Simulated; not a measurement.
# C4O8, r2SCAN: a self-consistent calculation at fixed positions

Program: an electronic-structure code (development build), plane waves with its own PAW datasets. The cell is strained, with displaced atoms. It was generated, and needn't be a real material.

## Input

Lengths are in Å, energies in eV and positions fractional. Keys for the starting density, mixing and convergence are left out.

```yaml
crystal:
  lattice:
    - [5.58718556, 0.06909685, 0.0925555]
    - [0.06909685, 5.67955733, 0.06553631]
    - [0.0925555, 0.06553631, 5.51500039]
  atoms:
    - { symbol: C, position: [0.99690748, 0.99394879, 0.99249474] }
    - { symbol: C, position: [0.4850411, 0.9966484, 0.50611571] }
    - { symbol: C, position: [0.49855688, 0.49846331, 0.0203907] }
    - { symbol: C, position: [0.9913002, 0.5039891, 0.48438904] }
    - { symbol: O, position: [0.09403405, 0.11496683, 0.10486821] }
    - { symbol: O, position: [0.38373378, 0.88356604, 0.60919653] }
    - { symbol: O, position: [0.6011553, 0.37558106, 0.89848395] }
    - { symbol: O, position: [0.88365937, 0.59076975, 0.38432549] }
    - { symbol: O, position: [0.9012381, 0.9051042, 0.89062204] }
    - { symbol: O, position: [0.61745384, 0.10936683, 0.37803956] }
    - { symbol: O, position: [0.39264885, 0.61290753, 0.11000358] }
    - { symbol: O, position: [0.11683322, 0.39225568, 0.60390172] }
kpoints:
  mp_grid: { grid: [3, 3, 3], shift: [0.0, 0.5, 0.5] }
magnetization:
  spin_polarized: false
scf:
  occupations: { method: fermi_dirac }
  lower_state_search: "off"
hamiltonian:
  pseudopotentials: { kind: paw }
  xc: r2scan
basis:
  ecutwfc: 500
```

## Result

- Free energy: -5539.3058 eV per cell, -461.6088 eV per atom (its zero depends on the PAW datasets)
- Energy extrapolated to zero smearing: -5539.3058 eV per cell
- Valence electrons: 64
- k-points at the start of the run: 14
- Spin: not polarised

Electrons near each atom are the smooth valence density's integral over a sphere (radii in Å: C 1.06, O 0.95). The spheres may overlap, only waves up to 11 Å⁻¹ are summed, and the values aren't ionic charges.

| Atom | Electrons |
|---|---|
| C 1 | 7.65 |
| C 2 | 6.69 |
| C 3 | 7.26 |
| C 4 | 7.37 |
| O 5 | 6.20 |
| O 6 | 6.34 |
| O 7 | 6.16 |
| O 8 | 6.51 |
| O 9 | 6.52 |
| O 10 | 5.99 |
| O 11 | 6.41 |
| O 12 | 6.10 |

Long-wave Fourier components of the smooth valence density, as its integral over the cell times exp(-iG·r), in electrons:

| h k l | d, Å | Re | Im |
|---|---|---|---|
| 0 1 0 | 5.677 | 0.03 | -1.15 |
| 1 0 0 | 5.584 | 0.38 | -0.13 |
| 0 0 1 | 5.512 | 0.59 | -1.18 |
| 1 1 0 | 4.029 | 1.83 | -0.29 |
| 0 1 1 | 4.000 | 0.81 | 0.74 |
| 1 0 1 | 3.989 | 1.44 | 0.74 |
| 1 -1 0 | 3.934 | -0.40 | 0.78 |
| 0 1 -1 | 3.910 | 1.30 | -2.02 |
| 1 0 -1 | 3.860 | -1.39 | 0.23 |
| 1 1 1 | 3.317 | 25.9 | 1.69 |
| 1 -1 1 | 3.213 | 25.8 | 0.73 |
| 1 1 -1 | 3.193 | 26.6 | 0.82 |
| 1 -1 -1 | 3.191 | 25.1 | -0.45 |
| 0 2 0 | 2.839 | 14.6 | 0.30 |

This state isn't known to be the ground state.
